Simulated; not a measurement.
# V4O6, r2SCAN: a self-consistent calculation at fixed positions

Program: an electronic-structure code (development build), plane waves with its own PAW datasets. The cell is strained, with displaced atoms. It was generated, and needn't be a real material.

## Input

Lengths are in Å, energies in eV and positions fractional. Keys for the starting density, mixing and convergence are left out.

```yaml
crystal:
  lattice:
    - [2.518985, -4.327091, -0.005881]
    - [-2.542863, 1.434996, 4.775878]
    - [-2.500711, -4.31654, 0.025814]
  atoms:
    - { symbol: V, position: [0.686779, 0.023844, 0.648285], spin: 2.0 }
    - { symbol: V, position: [0.314989, 0.473021, 0.849591], spin: 2.0 }
    - { symbol: V, position: [0.302645, 0.966101, 0.340244], spin: 2.0 }
    - { symbol: V, position: [0.689048, 0.535505, 0.166915], spin: 2.0 }
    - { symbol: O, position: [0.823469, 0.760351, 0.429993] }
    - { symbol: O, position: [0.183988, 0.745227, 0.743523] }
    - { symbol: O, position: [0.490875, 0.758523, 0.066305] }
    - { symbol: O, position: [0.172831, 0.239978, 0.571899] }
    - { symbol: O, position: [0.783054, 0.250218, 0.275054] }
    - { symbol: O, position: [0.516458, 0.253337, 0.921435] }
kpoints:
  mp_grid: { grid: [5, 4, 4], shift: [0.5, 0.5, 0.0] }
magnetization:
  spin_polarized: true
scf:
  occupations: { method: fermi_dirac }
hamiltonian:
  pseudopotentials: { kind: paw }
  xc: r2scan
basis:
  ecutwfc: 500
```

## Result

- Free energy: -15090.2349 eV per cell, -1509.0235 eV per atom (its zero depends on the PAW datasets)
- Energy extrapolated to zero smearing: -15090.1465 eV per cell
- Valence electrons: 88
- k-points at the start of the run: 40
- Spin: collinear
- Total spin moment of the cell: about 8.0 μB

Electrons near each atom are the smooth valence density's integral over a sphere (radii in Å: V 1.40, O 0.95). The spheres may overlap, only waves up to 11 Å⁻¹ are summed, and the values aren't ionic charges. The spin moments are the program's own, from other spheres that don't overlap.

| Atom | Electrons | Spin moment, μB |
|---|---|---|
| V 1 | 12.87 | 1.46 |
| V 2 | 12.52 | 1.68 |
| V 3 | 12.86 | 1.44 |
| V 4 | 12.62 | 1.59 |
| O 5 | 5.82 | -0.02 |
| O 6 | 5.78 | -0.01 |
| O 7 | 5.79 | -0.01 |
| O 8 | 5.76 | -0.03 |
| O 9 | 5.80 | -0.01 |
| O 10 | 5.76 | -0.01 |

Long-wave Fourier components of the smooth valence density, as the integral over the cell of the density times exp(-iG·r), in electrons:

| h k l | d, Å | Re | Im |
|---|---|---|---|
| 0 1 0 | 4.763 | 0.74 | 1.16 |
| 1 -1 0 | 4.170 | -0.62 | -0.65 |
| 1 0 1 | 4.142 | -0.47 | -1.21 |
| 0 0 1 | 4.131 | -1.55 | -0.44 |
| 0 1 1 | 3.727 | -16.2 | 0.45 |
| 1 0 0 | 3.700 | -16.2 | 0.45 |
| 1 -1 1 | 3.690 | -17.6 | 0.22 |
| 1 -2 0 | 2.772 | -18.1 | 0.07 |
| 1 1 1 | 2.760 | -20.2 | -0.18 |
| 0 1 -1 | 2.739 | -20.9 | 0.65 |
| 1 -1 -1 | 2.510 | 17.9 | 0.24 |
| 2 -1 1 | 2.503 | 17.2 | -0.66 |
| 1 0 2 | 2.494 | 16.2 | -0.39 |
| 0 2 1 | 2.400 | 0.69 | -0.43 |

This state isn't known to be the ground state.
